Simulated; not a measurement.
# YbNb2Te2, r2SCAN: a self-consistent calculation at fixed positions

Program: an electronic-structure code (development build), plane waves with its own PAW datasets. The cell is a known structure type with other elements put in, at an estimated volume. It was generated, and needn't be a real material.

## Input

Lengths are in Å, energies in eV and positions fractional. Keys for the starting density, mixing and convergence are left out.

```yaml
crystal:
  lattice:
    - [4.735154, 0.0, 0.0]
    - [-2.367577, 4.100767, 0.0]
    - [0.0, 0.0, 7.789652]
  atoms:
    - { symbol: Yb, position: [0.0, 0.0, 0.0] }
    - { symbol: Nb, position: [0.3333, 0.6667, 0.62] }
    - { symbol: Nb, position: [0.6667, 0.3333, 0.38] }
    - { symbol: Te, position: [0.3333, 0.6667, 0.26] }
    - { symbol: Te, position: [0.6667, 0.3333, 0.74] }
kpoints:
  mp_grid: { grid: [5, 5, 3], shift: [0.0, 0.0, 0.5] }
magnetization:
  spin_polarized: false
scf:
  occupations: { method: cold, width: 0.046 }
  lower_state_search: standard
hamiltonian:
  pseudopotentials: { kind: paw }
  xc: r2scan
basis:
  ecutwfc: 500
```

## Result

- Free energy: -36923.4757 eV per cell, -7384.6951 eV per atom (its zero depends on the PAW datasets)
- Energy extrapolated to zero smearing: -36923.4752 eV per cell
- Valence electrons: 82
- k-points at the start of the run: 24
- Spin: not polarised

Electrons near each atom are the smooth valence density's integral over a sphere (radii in Å: Yb 1.40, Nb 1.40, Te 1.40). The spheres may overlap, only waves up to 11 Å⁻¹ are summed, and the values aren't ionic charges.

| Atom | Electrons |
|---|---|
| Yb 1 | 21.94 |
| Nb 2 | 11.14 |
| Nb 3 | 11.14 |
| Te 4 | 14.23 |
| Te 5 | 14.23 |

Long-wave Fourier components of the smooth valence density, as its integral over the cell times exp(-iG·r), in electrons:

| h k l | d, Å | Re | Im |
|---|---|---|---|
| 0 0 1 | 7.790 | 3.45 | 0.00 |
| 0 1 0 | 4.101 | -1.60 | 0.00 |
| 1 0 0 | 4.101 | -1.60 | 0.00 |
| 1 -1 0 | 4.101 | -1.62 | 0.00 |
| 0 0 2 | 3.895 | -2.62 | 0.00 |
| 0 1 1 | 3.629 | 33.8 | 0.00 |
| 0 1 -1 | 3.629 | 15.5 | 0.00 |
| 1 0 1 | 3.629 | 15.5 | 0.00 |
| 1 0 -1 | 3.629 | 33.8 | 0.00 |
| 1 -1 1 | 3.629 | 33.8 | 0.00 |
| 1 -1 -1 | 3.629 | 15.5 | 0.00 |
| 0 1 2 | 2.824 | 33.2 | 0.00 |
| 0 1 -2 | 2.824 | 15.5 | 0.00 |
| 1 0 2 | 2.824 | 15.5 | 0.00 |

This state isn't known to be the ground state.
